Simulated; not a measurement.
# VClC2N2, r2SCAN: a self-consistent calculation at fixed positions

Program: an electronic-structure code (development build), plane waves with its own PAW datasets. The system is an isolated atom, molecule or cluster in a periodic box.

## Input

Lengths are in Å, energies in eV and positions fractional. Keys for the starting density, mixing and convergence are left out.

```yaml
crystal:
  lattice:
    - [13.58206, 0.0, 0.0]
    - [0.0, 13.58206, 0.0]
    - [0.0, 0.0, 13.58206]
  atoms:
    - { symbol: V, position: [0.5, 0.5, 0.5] }
    - { symbol: Cl, position: [0.677935263, 0.5, 0.5] }
    - { symbol: C, position: [0.419477149, 0.63946967, 0.5] }
    - { symbol: "N", position: [0.376773758, 0.713434112, 0.5] }
    - { symbol: C, position: [0.419477149, 0.36053033, 0.5] }
    - { symbol: "N", position: [0.376773758, 0.286565888, 0.5] }
kpoints:
  mp_grid: { grid: [1, 1, 1], shift: [0.0, 0.0, 0.0] }
magnetization:
  spin_polarized: false
scf:
  occupations: { method: fermi_dirac }
  lower_state_search: "off"
hamiltonian:
  pseudopotentials: { kind: paw }
  xc: r2scan
basis:
  ecutwfc: 500
```

## Result

- Free energy: -5268.6265 eV per cell, -878.1044 eV per atom (its zero depends on the PAW datasets)
- Energy extrapolated to zero smearing: -5268.4924 eV per cell
- Valence electrons: 38
- k-points at the start of the run: 1
- Spin: not polarised

Electrons near each atom are the smooth valence density's integral over a sphere (radii in Å: V 1.40, Cl 1.28, C 1.06, N 1.02). The spheres may overlap, only waves up to 11 Å⁻¹ are summed, and the values aren't ionic charges.

| Atom | Electrons |
|---|---|
| V 1 | 11.62 |
| Cl 2 | 6.10 |
| C 3 | 4.59 |
| N 4 | 5.20 |
| C 5 | 4.59 |
| N 6 | 5.20 |

Long-wave Fourier components of the smooth valence density, as its integral over the cell times exp(-iG·r), in electrons:

| h k l | d, Å | Re | Im |
|---|---|---|---|
| 0 0 1 | 13.582 | -37.0 | 0.00 |
| 0 1 0 | 13.582 | -26.2 | 0.00 |
| 1 0 0 | 13.582 | -29.2 | -4.73 |
| 0 1 1 | 9.604 | 25.5 | 0.00 |
| 0 1 -1 | 9.604 | 25.5 | 0.00 |
| 1 0 1 | 9.604 | 28.5 | 4.68 |
| 1 0 -1 | 9.604 | 28.5 | 4.68 |
| 1 1 0 | 9.604 | 20.5 | -2.08 |
| 1 -1 0 | 9.604 | 20.5 | -2.08 |
| 1 1 1 | 7.842 | -20.0 | 1.97 |
| 1 1 -1 | 7.842 | -20.0 | 1.97 |
| 1 -1 1 | 7.842 | -20.0 | 1.97 |
| 1 -1 -1 | 7.842 | -20.0 | 1.97 |
| 0 0 2 | 6.791 | 34.2 | 0.00 |

This state isn't known to be the ground state.
